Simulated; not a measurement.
# YbGe2Pd2, r2SCAN: a self-consistent calculation at fixed positions

Program: an electronic-structure code (development build), plane waves with its own PAW datasets. The cell matches entry 1540945 of the Crystallography Open Database, at 0.979 times its volume per atom.

## Input

Lengths are in Å, energies in eV and positions fractional. Keys for the starting density, mixing and convergence are left out.

```yaml
crystal:
  lattice:
    - [0.0, 4.254371, 0.0]
    - [4.254371, 0.0, 0.0]
    - [2.127185, 2.127185, -4.965799]
  atoms:
    - { symbol: Yb, position: [0.0, 0.0, 0.0] }
    - { symbol: Ge, position: [0.375, 0.375, 0.25] }
    - { symbol: Ge, position: [0.625, 0.625, 0.75] }
    - { symbol: Pd, position: [0.75, 0.25, 0.5] }
    - { symbol: Pd, position: [0.25, 0.75, 0.5] }
kpoints:
  mp_grid: { grid: [5, 5, 4], shift: [0.0, 0.0, 0.5] }
magnetization:
  spin_polarized: false
scf:
  occupations: { method: fermi_dirac, width: 0.0914 }
  lower_state_search: "off"
hamiltonian:
  pseudopotentials: { kind: paw }
  xc: r2scan
basis:
  ecutwfc: 500
```

## Result

- Free energy: -36386.9808 eV per cell, -7277.3962 eV per atom (its zero depends on the PAW datasets)
- Energy extrapolated to zero smearing: -36386.9119 eV per cell
- Valence electrons: 88
- k-points at the start of the run: 30
- Spin: not polarised

Electrons near each atom are the smooth valence density's integral over a sphere (radii in Å: Yb 1.40, Ge 1.40, Pd 1.40). The spheres may overlap, only waves up to 11 Å⁻¹ are summed, and the values aren't ionic charges.

| Atom | Electrons |
|---|---|
| Yb 1 | 21.94 |
| Ge 2 | 13.35 |
| Ge 3 | 13.35 |
| Pd 4 | 17.61 |
| Pd 5 | 17.61 |

Long-wave Fourier components of the smooth valence density, as its integral over the cell times exp(-iG·r), in electrons:

| h k l | d, Å | Re | Im |
|---|---|---|---|
| 0 0 1 | 4.966 | -10.1 | 0.00 |
| 1 0 1 | 3.911 | 3.12 | 0.00 |
| 0 1 0 | 3.911 | 3.12 | 0.00 |
| 0 1 1 | 3.911 | 3.12 | 0.00 |
| 1 0 0 | 3.911 | 3.12 | 0.00 |
| 1 1 1 | 3.008 | 12.4 | 0.00 |
| 1 -1 0 | 3.008 | 12.4 | 0.00 |
| 0 1 2 | 2.613 | 27.6 | 0.00 |
| 1 0 2 | 2.613 | 27.6 | 0.00 |
| 0 1 -1 | 2.613 | 27.6 | 0.00 |
| 1 0 -1 | 2.613 | 27.6 | 0.00 |
| 1 1 0 | 2.573 | 35.2 | 0.00 |
| 1 1 2 | 2.573 | 35.2 | 0.00 |
| 1 -1 1 | 2.573 | 35.2 | 0.00 |

This state isn't known to be the ground state.
